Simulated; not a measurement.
# BaSnAg3S4, r2SCAN: a self-consistent calculation at fixed positions

Program: an electronic-structure code (development build), plane waves with its own PAW datasets. The cell is a crystal's, with a point defect. It was generated, and needn't be a real material.

## Input

Lengths are in Å, energies in eV and positions fractional. Keys for the starting density, mixing and convergence are left out.

```yaml
crystal:
  lattice:
    - [-3.613773, 4.118503, 3.472089]
    - [3.635445, -4.120608, 3.497116]
    - [3.610237, 4.117503, -3.474581]
  atoms:
    - { symbol: Ba, position: [0.000956, 0.00161, 0.995499] }
    - { symbol: Sn, position: [0.51124, 0.000826, 0.510963] }
    - { symbol: Ag, position: [0.20846, 0.515707, 0.710344] }
    - { symbol: Ag, position: [0.789915, 0.480631, 0.27803] }
    - { symbol: S, position: [0.526541, 0.395671, 0.53229] }
    - { symbol: S, position: [0.865746, 0.004069, 0.465231] }
    - { symbol: S, position: [0.489864, 0.008979, 0.853109] }
    - { symbol: S, position: [0.136289, 0.617691, 0.143925] }
    - { symbol: Ag, position: [0.583287, 0.637909, 0.109455] }
kpoints:
  mp_grid: { grid: [4, 4, 4], shift: [0.5, 0.0, 0.0] }
magnetization:
  spin_polarized: false
scf:
  occupations: { method: cold, width: 0.0374 }
  lower_state_search: "off"
hamiltonian:
  pseudopotentials: { kind: paw }
  xc: r2scan
basis:
  ecutwfc: 500
```

## Result

- Free energy: -38442.3039 eV per cell, -4271.3671 eV per atom (its zero depends on the PAW datasets)
- Energy extrapolated to zero smearing: -38442.3036 eV per cell
- Valence electrons: 105
- k-points at the start of the run: 32
- Spin: not polarised

Electrons near each atom are the smooth valence density's integral over a sphere (radii in Å: Ba 1.40, Sn 1.40, Ag 1.40, S 1.32). The spheres may overlap, only waves up to 11 Å⁻¹ are summed, and the values aren't ionic charges.

| Atom | Electrons |
|---|---|
| Ba 1 | 7.32 |
| Sn 2 | 12.50 |
| Ag 3 | 18.00 |
| Ag 4 | 18.19 |
| S 5 | 5.30 |
| S 6 | 5.58 |
| S 7 | 5.48 |
| S 8 | 5.37 |
| Ag 9 | 18.41 |

Long-wave Fourier components of the smooth valence density, as its integral over the cell times exp(-iG·r), in electrons:

| h k l | d, Å | Re | Im |
|---|---|---|---|
| 1 -1 0 | 5.442 | -3.93 | 6.50 |
| 0 0 1 | 5.438 | -2.23 | -9.79 |
| 0 1 -1 | 5.322 | -13.9 | 1.74 |
| 1 0 0 | 5.319 | -13.7 | 9.46 |
| 0 1 0 | 5.038 | -23.2 | 11.8 |
| 1 0 -1 | 5.007 | -28.5 | -0.66 |
| 1 -1 1 | 4.118 | -3.68 | -7.17 |
| 1 -1 -1 | 3.623 | 38.9 | 10.9 |
| 1 1 -1 | 3.485 | 41.9 | -9.02 |
| 1 -2 1 | 3.190 | 21.0 | -16.1 |
| 1 0 1 | 3.187 | 30.1 | 3.29 |
| 2 -1 0 | 3.181 | 19.8 | 9.50 |
| 0 1 -2 | 3.180 | 22.0 | -16.1 |
| 1 -2 0 | 3.002 | 3.39 | -5.59 |

This state isn't known to be the ground state.
